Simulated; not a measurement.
# O3BaCo, HSE06: a self-consistent calculation at fixed positions

Program: an electronic-structure code (development build), plane waves with its own PAW datasets. The cell is a known structure type with other elements put in, at an estimated volume. It was generated, and needn't be a real material.

## Input

Lengths are in Å, energies in eV and positions fractional. Keys for the starting density, mixing and convergence are left out.

```yaml
crystal:
  lattice:
    - [4.06519655, 0.0, 0.0]
    - [0.0, 4.06519655, 0.0]
    - [0.0, 0.0, 4.06519655]
  atoms:
    - { symbol: O, position: [0.0, 0.5, 0.5], spin: 0.0 }
    - { symbol: O, position: [0.5, 0.0, 0.5], spin: 0.0 }
    - { symbol: O, position: [0.5, 0.5, 0.0], spin: 0.0 }
    - { symbol: Ba, position: [0.0, 0.0, 0.0], spin: 0.0 }
    - { symbol: Co, position: [0.5, 0.5, 0.5], spin: 3.0 }
kpoints:
  mp_grid: { grid: [5, 5, 5], shift: [0, 0, 0] }
magnetization:
  spin_polarized: true
scf:
  occupations: { method: fermi_dirac }
hamiltonian:
  pseudopotentials: { kind: paw }
  xc: hse06
basis:
  ecutwfc: 420
```

## Result

- Free energy: -12780.2844 eV per cell, -2556.0569 eV per atom (its zero depends on the PAW datasets)
- Energy extrapolated to zero smearing: -12780.2695 eV per cell
- Valence electrons: 45
- k-points at the start of the run: 10
- Spin: collinear
- Total spin moment of the cell: about 3.3 μB

Electrons near each atom are the smooth valence density's integral over a sphere (radii in Å: O 0.95, Ba 1.40, Co 1.39). The spheres may overlap, only waves up to 11 Å⁻¹ are summed, and the values aren't ionic charges. The spin moments are the program's own, from other spheres that don't overlap.

| Atom | Electrons | Spin moment, μB |
|---|---|---|
| O 1 | 5.61 | 0.21 |
| O 2 | 5.61 | 0.21 |
| O 3 | 5.61 | -0.10 |
| Ba 4 | 7.41 | 0.00 |
| Co 5 | 16.56 | 2.84 |

Long-wave Fourier components of the smooth valence density, as the integral over the cell of the density times exp(-iG·r), in electrons:

| h k l | d, Å | Re | Im |
|---|---|---|---|
| 0 0 1 | 4.065 | -13.6 | 0.00 |
| 0 1 0 | 4.065 | -13.7 | 0.00 |
| 1 0 0 | 4.065 | -13.7 | 0.00 |
| 0 1 1 | 2.874 | 10.7 | 0.00 |
| 0 1 -1 | 2.874 | 10.7 | 0.00 |
| 1 0 1 | 2.874 | 10.7 | 0.00 |
| 1 0 -1 | 2.874 | 10.7 | 0.00 |
| 1 1 0 | 2.874 | 10.8 | 0.00 |
| 1 -1 0 | 2.874 | 10.7 | 0.00 |
| 1 1 1 | 2.347 | 2.17 | 0.00 |
| 1 1 -1 | 2.347 | 2.17 | 0.00 |
| 1 -1 1 | 2.347 | 2.23 | 0.00 |
| 1 -1 -1 | 2.347 | 2.23 | 0.00 |
| 0 0 2 | 2.033 | 19.7 | 0.00 |

This state isn't known to be the ground state. A hybrid can settle in a wrong state on a partly filled d or f shell, so these values are doubtful.
